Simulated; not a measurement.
# Ru2O4, PBEsol with spin-orbit coupling: a self-consistent calculation at fixed positions

Program: an electronic-structure code (development build), plane waves with its own PAW datasets. The cell matches entry 1538150 of the Crystallography Open Database, at 1.045 times its volume per atom.

## Input

Lengths are in Å, energies in eV and positions fractional. Keys for the starting density, mixing and convergence are left out.

```yaml
crystal:
  lattice:
    - [4.58622, 0.0, 0.0]
    - [0.0, 4.58622, 0.0]
    - [0.0, 0.0, 3.161651]
  atoms:
    - { symbol: Ru, position: [0.0, 0.0, 0.0] }
    - { symbol: Ru, position: [0.5, 0.5, 0.5] }
    - { symbol: O, position: [0.31, 0.31, 0.0] }
    - { symbol: O, position: [0.19, 0.81, 0.5] }
    - { symbol: O, position: [0.69, 0.69, 0.0] }
    - { symbol: O, position: [0.81, 0.19, 0.5] }
kpoints:
  mp_grid: { grid: [4, 4, 6], shift: [0.5, 0.5, 0.0] }
magnetization:
  noncollinear: true
  spin_orbit: true
scf:
  occupations: { method: fermi_dirac }
hamiltonian:
  pseudopotentials: { kind: paw_fr }
  xc: pbesol
basis:
  ecutwfc: 420
```

## Result

- Free energy: -13875.6784 eV per cell, -2312.6131 eV per atom (its zero depends on the PAW datasets)
- Energy extrapolated to zero smearing: -13875.6119 eV per cell
- Valence electrons: 56
- k-points at the start of the run: 12
- Spin: spinor wavefunctions, with every site's spin moment under 0.01 μB

Electrons near each atom are the smooth valence density's integral over a sphere (radii in Å: Ru 1.40, O 0.95). The spheres may overlap, only waves up to 11 Å⁻¹ are summed, and the values aren't ionic charges.

| Atom | Electrons |
|---|---|
| Ru 1 | 15.57 |
| Ru 2 | 15.57 |
| O 3 | 5.65 |
| O 4 | 5.65 |
| O 5 | 5.65 |
| O 6 | 5.65 |

Long-wave Fourier components of the smooth valence density, as its integral over the cell times exp(-iG·r), in electrons:

| h k l | d, Å | Re | Im |
|---|---|---|---|
| 1 1 0 | 3.243 | 22.6 | 0.00 |
| 1 -1 0 | 3.243 | 22.6 | 0.00 |
| 0 1 1 | 2.603 | 10.7 | 0.00 |
| 0 1 -1 | 2.603 | 10.7 | 0.00 |
| 1 0 1 | 2.603 | 10.7 | 0.00 |
| 1 0 -1 | 2.603 | 10.7 | 0.00 |
| 0 2 0 | 2.293 | 4.01 | 0.00 |
| 2 0 0 | 2.293 | 4.01 | 0.00 |
| 1 1 1 | 2.264 | -11.8 | 0.00 |
| 1 1 -1 | 2.264 | -11.8 | 0.00 |
| 1 -1 1 | 2.264 | 11.8 | 0.00 |
| 1 -1 -1 | 2.264 | 11.8 | 0.00 |
| 1 2 0 | 2.051 | 7.90 | 0.00 |
| 1 -2 0 | 2.051 | -7.90 | 0.00 |

This state isn't known to be the ground state.
